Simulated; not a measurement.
# Nd2O2I2, r2SCAN0: a self-consistent calculation at fixed positions

Program: an electronic-structure code (development build), plane waves with its own PAW datasets. The cell is a known structure type with other elements put in, at an estimated volume. It was generated, and needn't be a real material.

## Input

Lengths are in Å, energies in eV and positions fractional. Keys for the starting density, mixing and convergence are left out.

```yaml
crystal:
  lattice:
    - [3.92865, 0.0, 0.0]
    - [0.0, 3.92865, 0.0]
    - [0.0, 0.0, 9.037962]
  atoms:
    - { symbol: Nd, position: [0.0, 0.5, 0.12], spin: -3.0 }
    - { symbol: Nd, position: [0.5, 0.0, 0.88], spin: 3.0 }
    - { symbol: O, position: [0.0, 0.0, 0.0] }
    - { symbol: O, position: [0.5, 0.5, 0.0] }
    - { symbol: I, position: [0.0, 0.5, 0.675] }
    - { symbol: I, position: [0.5, 0.0, 0.325] }
kpoints:
  mp_grid: { grid: [3, 3, 1], shift: [0, 0, 0] }
magnetization:
  spin_polarized: true
scf:
  occupations: { method: fermi_dirac }
hamiltonian:
  pseudopotentials: { kind: paw }
  xc: r2scan0
basis:
  ecutwfc: 500
```

## Result

The hybrid ran on the mesh above. Its free energy and density were then corrected to a 5×5×2 mesh, by adding the change that an r2SCAN run showed between the two meshes.

- Free energy: -30892.9414 eV per cell, -5148.8236 eV per atom (its zero depends on the PAW datasets)
- Valence electrons: 74
- Spin: collinear
- Total spin moment of the cell: about 0.0 μB

Electrons near each atom are the smooth valence density's integral over a sphere (radii in Å: Nd 1.40, O 0.95, I 1.40). The spheres may overlap, only waves up to 11 Å⁻¹ are summed, and the values aren't ionic charges. The spin moments are the program's own, from other spheres that don't overlap.

| Atom | Electrons | Spin moment, μB |
|---|---|---|
| Nd 1 | 11.64 | -2.88 |
| Nd 2 | 11.64 | 2.88 |
| O 3 | 5.87 | 0.00 |
| O 4 | 5.87 | 0.00 |
| I 5 | 15.20 | -0.01 |
| I 6 | 15.20 | 0.01 |

Long-wave Fourier components of the smooth valence density, as its integral over the cell times exp(-iG·r), in electrons:

| h k l | d, Å | Re | Im |
|---|---|---|---|
| 0 0 1 | 9.038 | 15.6 | 0.00 |
| 0 0 2 | 4.519 | -3.50 | 0.00 |
| 0 1 1 | 3.603 | 0.00 | -10.0 |
| 0 1 -1 | 3.603 | 0.00 | 10.0 |
| 1 0 1 | 3.603 | 0.00 | 10.0 |
| 1 0 -1 | 3.603 | 0.00 | -10.0 |
| 0 0 3 | 3.013 | 20.8 | 0.00 |
| 0 1 2 | 2.965 | 0.00 | 29.1 |
| 0 1 -2 | 2.965 | 0.00 | -29.1 |
| 1 0 2 | 2.965 | 0.01 | -29.1 |
| 1 0 -2 | 2.965 | 0.00 | 29.1 |
| 1 1 0 | 2.778 | -21.9 | 0.00 |
| 1 -1 0 | 2.778 | -21.9 | 0.00 |
| 1 1 1 | 2.655 | 8.53 | 0.00 |

This state isn't known to be the ground state. A hybrid can settle in a wrong state on a partly filled d or f shell, so these values are doubtful.
